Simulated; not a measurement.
# Zr3O6, PBE: a self-consistent calculation at fixed positions

Program: an electronic-structure code (development build), plane waves with its own PAW datasets. The cell is a slab in vacuum. It was generated, and needn't be a real material.

## Input

Lengths are in Å, energies in eV and positions fractional. Keys for the starting density, mixing and convergence are left out.

```yaml
crystal:
  lattice:
    - [3.613767, 0.0, 0.0]
    - [1.818207, 3.117716, 0.0]
    - [0.0, 0.0, 25.22824713]
  atoms:
    - { symbol: Zr, position: [0.287815, 0.261406, 0.42963584] }
    - { symbol: Zr, position: [0.641871, 0.607714, 0.54633951] }
    - { symbol: Zr, position: [0.974725, 0.971725, 0.66391898] }
    - { symbol: O, position: [0.31471, 0.258339, 0.33608102] }
    - { symbol: O, position: [0.613262, 0.621789, 0.46216236] }
    - { symbol: O, position: [0.973385, 0.963848, 0.57483273] }
    - { symbol: O, position: [0.941022, 0.976141, 0.39924088] }
    - { symbol: O, position: [0.275088, 0.313739, 0.51592611] }
    - { symbol: O, position: [0.632567, 0.65167, 0.63557458] }
kpoints:
  mp_grid: { grid: [6, 6, 1], shift: [0.5, 0.0, 0.0] }
magnetization:
  spin_polarized: false
scf:
  occupations: { method: fermi_dirac }
hamiltonian:
  pseudopotentials: { kind: paw }
  xc: pbe
basis:
  ecutwfc: 420
efield:
  axis: 3
  dipole_correction: true
```

## Result

- Free energy: -15961.0741 eV per cell, -1773.4527 eV per atom (its zero depends on the PAW datasets)
- Energy extrapolated to zero smearing: -15960.9170 eV per cell
- Valence electrons: 72
- k-points at the start of the run: 18
- Spin: not polarised

Electrons near each atom are the smooth valence density's integral over a sphere (radii in Å: Zr 1.40, O 0.95). The spheres may overlap, only waves up to 11 Å⁻¹ are summed, and the values aren't ionic charges.

| Atom | Electrons |
|---|---|
| Zr 1 | 10.09 |
| Zr 2 | 10.22 |
| Zr 3 | 9.91 |
| O 4 | 5.16 |
| O 5 | 5.79 |
| O 6 | 5.78 |
| O 7 | 5.61 |
| O 8 | 5.79 |
| O 9 | 5.73 |

Long-wave Fourier components of the smooth valence density, as its integral over the cell times exp(-iG·r), in electrons:

| h k l | d, Å | Re | Im |
|---|---|---|---|
| 0 0 1 | 25.228 | -57.0 | 6.16 |
| 0 0 2 | 12.614 | 24.0 | -5.73 |
| 0 0 3 | 8.409 | 2.81 | -0.49 |
| 0 0 4 | 6.307 | -9.84 | 5.76 |
| 0 0 5 | 5.046 | 2.98 | -4.84 |
| 0 0 6 | 4.205 | 2.62 | -1.54 |
| 0 0 7 | 3.604 | 1.34 | 8.48 |
| 0 0 8 | 3.154 | -10.5 | -11.5 |
| 1 1 0 | 3.131 | -0.34 | -2.85 |
| 1 0 0 | 3.122 | 0.43 | -0.09 |
| 0 1 0 | 3.118 | 1.71 | -1.25 |
| 1 1 1 | 3.108 | 6.48 | 12.7 |
| 1 1 -1 | 3.108 | -3.60 | -5.30 |
| 1 0 1 | 3.098 | -7.38 | 3.79 |

This state isn't known to be the ground state.
